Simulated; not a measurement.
# ZnTe, r2SCAN: a self-consistent calculation at fixed positions

Program: an electronic-structure code (development build), plane waves with its own PAW datasets. The cell is a known structure type with other elements put in, then strained and with its atoms displaced. It was generated, and needn't be a real material.

## Input

Lengths are in Å, energies in eV and positions fractional. Keys for the starting density, mixing and convergence are left out.

```yaml
crystal:
  lattice:
    - [0.04532, 2.989938, 3.056179]
    - [3.079498, 0.032777, 3.068722]
    - [3.064168, 2.987151, 0.048107]
  atoms:
    - { symbol: Zn, position: [0.997547, 0.026493, 0.956737] }
    - { symbol: Te, position: [0.273571, 0.226785, 0.310045] }
kpoints:
  mp_grid: { grid: [5, 5, 5], shift: [0.5, 0.0, 0.5] }
magnetization:
  spin_polarized: false
scf:
  occupations: { method: fermi_dirac }
  lower_state_search: "off"
hamiltonian:
  pseudopotentials: { kind: paw }
  xc: r2scan
basis:
  ecutwfc: 500
```

## Result

- Free energy: -10320.9429 eV per cell, -5160.4715 eV per atom (its zero depends on the PAW datasets)
- Energy extrapolated to zero smearing: -10320.9429 eV per cell
- Valence electrons: 28
- k-points at the start of the run: 63
- Spin: not polarised

Electrons near each atom are the smooth valence density's integral over a sphere (radii in Å: Zn 1.40, Te 1.40). The spheres may overlap, only waves up to 11 Å⁻¹ are summed, and the values aren't ionic charges.

| Atom | Electrons |
|---|---|
| Zn 1 | 11.46 |
| Te 2 | 14.33 |

Long-wave Fourier components of the smooth valence density, as the integral over the cell of the density times exp(-iG·r), in electrons:

| h k l | d, Å | Re | Im |
|---|---|---|---|
| 1 1 1 | 3.535 | 13.0 | 11.0 |
| 0 1 0 | 3.483 | 10.5 | -12.0 |
| 1 0 0 | 3.466 | 7.48 | -10.3 |
| 0 0 1 | 3.461 | 4.79 | -7.41 |
| 0 1 1 | 3.049 | -0.86 | 3.10 |
| 1 1 0 | 3.038 | -1.15 | -1.26 |
| 1 0 1 | 2.972 | -0.04 | 7.08 |
| 1 2 1 | 2.174 | 13.3 | -1.84 |
| 1 1 2 | 2.139 | 11.0 | -1.81 |
| 2 1 1 | 2.137 | 12.3 | -2.32 |
| 1 0 -1 | 2.131 | 12.7 | -0.26 |
| 1 -1 0 | 2.118 | 12.8 | -0.63 |
| 0 1 -1 | 2.112 | 11.6 | 0.31 |
| 1 2 2 | 1.851 | 2.77 | -2.96 |

This state isn't known to be the ground state.
